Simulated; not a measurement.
# F6HfAg, PBE: a self-consistent calculation at fixed positions

Program: an electronic-structure code (development build), plane waves with its own PAW datasets. The cell is a known structure type with other elements put in, at an estimated volume. It was generated, and needn't be a real material.

## Input

Lengths are in Å, energies in eV and positions fractional. Keys for the starting density, mixing and convergence are left out.

```yaml
crystal:
  lattice:
    - [5.267579, 0.0, 0.0]
    - [-2.511533, 4.631448, 0.0]
    - [-0.128402, -3.059514, 4.917867]
  atoms:
    - { symbol: F, position: [0.5802, 0.4397, 0.7236] }
    - { symbol: F, position: [0.4198, 0.5603, 0.2764] }
    - { symbol: Hf, position: [0.5, 0.0, 0.5] }
    - { symbol: F, position: [0.2685, 0.8775, 0.7277] }
    - { symbol: F, position: [0.7315, 0.1225, 0.2723] }
    - { symbol: F, position: [0.8632, 0.1258, 0.7329] }
    - { symbol: F, position: [0.1368, 0.8742, 0.2671] }
    - { symbol: Ag, position: [0.0, 0.0, 0.0] }
kpoints:
  mp_grid: { grid: [4, 5, 4], shift: [0.5, 0.5, 0.5] }
magnetization:
  spin_polarized: false
scf:
  occupations: { method: fermi_dirac }
  lower_state_search: "off"
hamiltonian:
  pseudopotentials: { kind: paw }
  xc: pbe
basis:
  ecutwfc: 420
```

## Result

- Free energy: -28166.4187 eV per cell, -3520.8023 eV per atom (its zero depends on the PAW datasets)
- Energy extrapolated to zero smearing: -28166.3340 eV per cell
- Valence electrons: 87
- k-points at the start of the run: 40
- Spin: not polarised

Electrons near each atom are the smooth valence density's integral over a sphere (radii in Å: F 0.96, Hf 1.40, Ag 1.40). The spheres may overlap, only waves up to 11 Å⁻¹ are summed, and the values aren't ionic charges.

| Atom | Electrons |
|---|---|
| F 1 | 6.78 |
| F 2 | 6.78 |
| Hf 3 | 25.24 |
| F 4 | 6.76 |
| F 5 | 6.76 |
| F 6 | 6.75 |
| F 7 | 6.75 |
| Ag 8 | 17.76 |

Long-wave Fourier components of the smooth valence density, as the integral over the cell of the density times exp(-iG·r), in electrons:

| h k l | d, Å | Re | Im |
|---|---|---|---|
| 0 0 1 | 4.918 | -11.1 | 0.00 |
| 0 1 -1 | 4.412 | -10.7 | 0.00 |
| 1 0 0 | 4.411 | -9.91 | 0.00 |
| 1 -1 0 | 4.341 | -8.27 | 0.00 |
| 0 1 0 | 3.933 | 40.4 | 0.00 |
| 1 0 -1 | 3.932 | 38.5 | 0.00 |
| 1 -1 1 | 3.839 | 39.1 | 0.00 |
| 0 1 -2 | 2.877 | 24.6 | 0.00 |
| 1 0 1 | 2.877 | 27.4 | 0.00 |
| 1 -1 -1 | 2.875 | 24.8 | 0.00 |
| 1 1 -1 | 2.695 | 15.4 | 0.00 |
| 1 -2 1 | 2.633 | 13.1 | 0.00 |
| 2 -1 0 | 2.633 | 11.8 | 0.00 |
| 0 1 1 | 2.495 | -0.88 | 0.00 |

This state isn't known to be the ground state.
